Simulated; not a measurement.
# Li3Ga3Cu2Si2, PBE: a self-consistent calculation at fixed positions

Program: an electronic-structure code (development build), plane waves with its own PAW datasets. The cell is a stack of two films. It was generated, and needn't be a real material.

## Input

Lengths are in Å, energies in eV and positions fractional. Keys for the starting density, mixing and convergence are left out.

```yaml
crystal:
  lattice:
    - [4.361629, -0.071875, 0.061432]
    - [2.24306, -3.765844, -0.009635]
    - [0.170098, 0.129013, 11.653206]
  atoms:
    - { symbol: Li, position: [0.297568, 0.937367, 0.098418] }
    - { symbol: Ga, position: [0.97162, 0.576812, 0.242463] }
    - { symbol: Cu, position: [0.996899, 0.586098, 0.041608] }
    - { symbol: Cu, position: [0.615568, 0.268584, 0.162467] }
    - { symbol: Si, position: [0.561818, 0.525044, 0.559332] }
    - { symbol: Si, position: [0.930098, 0.834762, 0.865481] }
    - { symbol: Li, position: [0.855236, 0.861768, 0.411321] }
    - { symbol: Li, position: [0.221515, 0.202307, 0.725976] }
    - { symbol: Ga, position: [0.25698, 0.193161, 0.476118] }
    - { symbol: Ga, position: [0.578177, 0.50905, 0.792756] }
kpoints:
  mp_grid: { grid: [5, 5, 2], shift: [0.0, 0.0, 0.5] }
magnetization:
  spin_polarized: false
scf:
  occupations: { method: fermi_dirac }
  lower_state_search: "off"
hamiltonian:
  pseudopotentials: { kind: paw }
  xc: pbe
basis:
  ecutwfc: 420
```

## Result

- Free energy: -26483.9182 eV per cell, -2648.3918 eV per atom (its zero depends on the PAW datasets)
- Energy extrapolated to zero smearing: -26483.8676 eV per cell
- Valence electrons: 94
- k-points at the start of the run: 25
- Spin: not polarised

Electrons near each atom are the smooth valence density's integral over a sphere (radii in Å: Li 1.40, Ga 1.40, Cu 1.40, Si 1.40). The spheres may overlap, only waves up to 11 Å⁻¹ are summed, and the values aren't ionic charges.

| Atom | Electrons |
|---|---|
| Li 1 | 2.84 |
| Ga 2 | 12.00 |
| Cu 3 | 18.56 |
| Cu 4 | 18.34 |
| Si 5 | 3.04 |
| Si 6 | 3.17 |
| Li 7 | 2.94 |
| Li 8 | 2.68 |
| Ga 9 | 11.94 |
| Ga 10 | 12.02 |

Long-wave Fourier components of the smooth valence density, as its integral over the cell times exp(-iG·r), in electrons:

| h k l | d, Å | Re | Im |
|---|---|---|---|
| 0 0 1 | 11.648 | 17.7 | -19.3 |
| 0 0 2 | 5.824 | -1.88 | -16.1 |
| 0 0 3 | 3.882 | -24.5 | -17.4 |
| 1 1 0 | 3.819 | -13.0 | 13.1 |
| 0 1 0 | 3.728 | -27.9 | -9.53 |
| 1 0 0 | 3.709 | 5.58 | 6.34 |
| 1 1 1 | 3.644 | 22.1 | 25.2 |
| 1 1 -1 | 3.614 | -14.5 | 1.88 |
| 0 1 -1 | 3.574 | -11.5 | 6.93 |
| 1 0 1 | 3.571 | 13.9 | 2.52 |
| 0 1 1 | 3.527 | -24.3 | 12.0 |
| 1 0 -1 | 3.498 | 2.60 | 25.3 |
| 1 1 2 | 3.214 | -9.80 | -0.84 |
| 1 0 2 | 3.181 | 20.4 | -15.8 |

This state isn't known to be the ground state.
